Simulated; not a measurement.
# BiAgK2Br6, r2SCAN: a self-consistent calculation at fixed positions

Program: an electronic-structure code (development build), plane waves with its own PAW datasets. The cell is a known structure type with other elements put in, then strained and with its atoms displaced. It was generated, and needn't be a real material.

## Input

Lengths are in Å, energies in eV and positions fractional. Keys for the starting density, mixing and convergence are left out.

```yaml
crystal:
  lattice:
    - [0.044063, 5.313293, 5.365906]
    - [5.30328, 0.04697, 5.363]
    - [5.298794, 5.305901, 0.051456]
  atoms:
    - { symbol: Bi, position: [0.992311, 0.020329, 0.965341] }
    - { symbol: Ag, position: [0.494538, 0.51998, 0.472714] }
    - { symbol: K, position: [0.249792, 0.283642, 0.269061] }
    - { symbol: K, position: [0.74997, 0.740404, 0.79876] }
    - { symbol: Br, position: [0.336902, 0.733573, 0.193402] }
    - { symbol: Br, position: [0.266464, 0.740161, 0.732529] }
    - { symbol: Br, position: [0.739527, 0.206773, 0.77182] }
    - { symbol: Br, position: [0.78445, 0.257868, 0.238211] }
    - { symbol: Br, position: [0.302833, 0.230849, 0.73234] }
    - { symbol: Br, position: [0.717238, 0.779208, 0.242556] }
kpoints:
  mp_grid: { grid: [3, 3, 3], shift: [0.0, 0.0, 0.0] }
magnetization:
  spin_polarized: false
scf:
  occupations: { method: fermi_dirac }
  lower_state_search: "off"
hamiltonian:
  pseudopotentials: { kind: paw }
  xc: r2scan
basis:
  ecutwfc: 500
```

## Result

- Free energy: -39866.6995 eV per cell, -3986.6700 eV per atom (its zero depends on the PAW datasets)
- Energy extrapolated to zero smearing: -39866.6995 eV per cell
- Valence electrons: 94
- k-points at the start of the run: 14
- Spin: not polarised

Electrons near each atom are the smooth valence density's integral over a sphere (radii in Å: Bi 1.40, Ag 1.40, K 1.40, Br 1.40). The spheres may overlap, only waves up to 11 Å⁻¹ are summed, and the values aren't ionic charges.

| Atom | Electrons |
|---|---|
| Bi 1 | 12.85 |
| Ag 2 | 18.29 |
| K 3 | 7.78 |
| K 4 | 7.81 |
| Br 5 | 6.29 |
| Br 6 | 6.21 |
| Br 7 | 6.29 |
| Br 8 | 6.19 |
| Br 9 | 6.18 |
| Br 10 | 6.20 |

Long-wave Fourier components of the smooth valence density, as its integral over the cell times exp(-iG·r), in electrons:

| h k l | d, Å | Re | Im |
|---|---|---|---|
| 1 1 1 | 6.176 | -8.20 | 0.01 |
| 1 0 0 | 6.108 | -10.4 | 0.79 |
| 0 1 0 | 6.103 | -4.54 | 0.97 |
| 0 0 1 | 6.097 | -1.05 | -0.39 |
| 1 1 0 | 5.338 | 23.9 | -2.55 |
| 1 0 1 | 5.286 | 24.0 | 10.2 |
| 0 1 1 | 5.279 | 24.3 | 8.40 |
| 2 1 1 | 3.775 | 28.0 | 0.28 |
| 1 2 1 | 3.771 | 26.6 | -2.03 |
| 1 1 2 | 3.749 | 25.4 | 0.10 |
| 0 1 -1 | 3.737 | 26.6 | -6.21 |
| 1 0 -1 | 3.737 | 26.2 | -0.30 |
| 1 -1 0 | 3.721 | 27.5 | 9.21 |
| 2 2 1 | 3.232 | -10.2 | 1.51 |

This state isn't known to be the ground state.
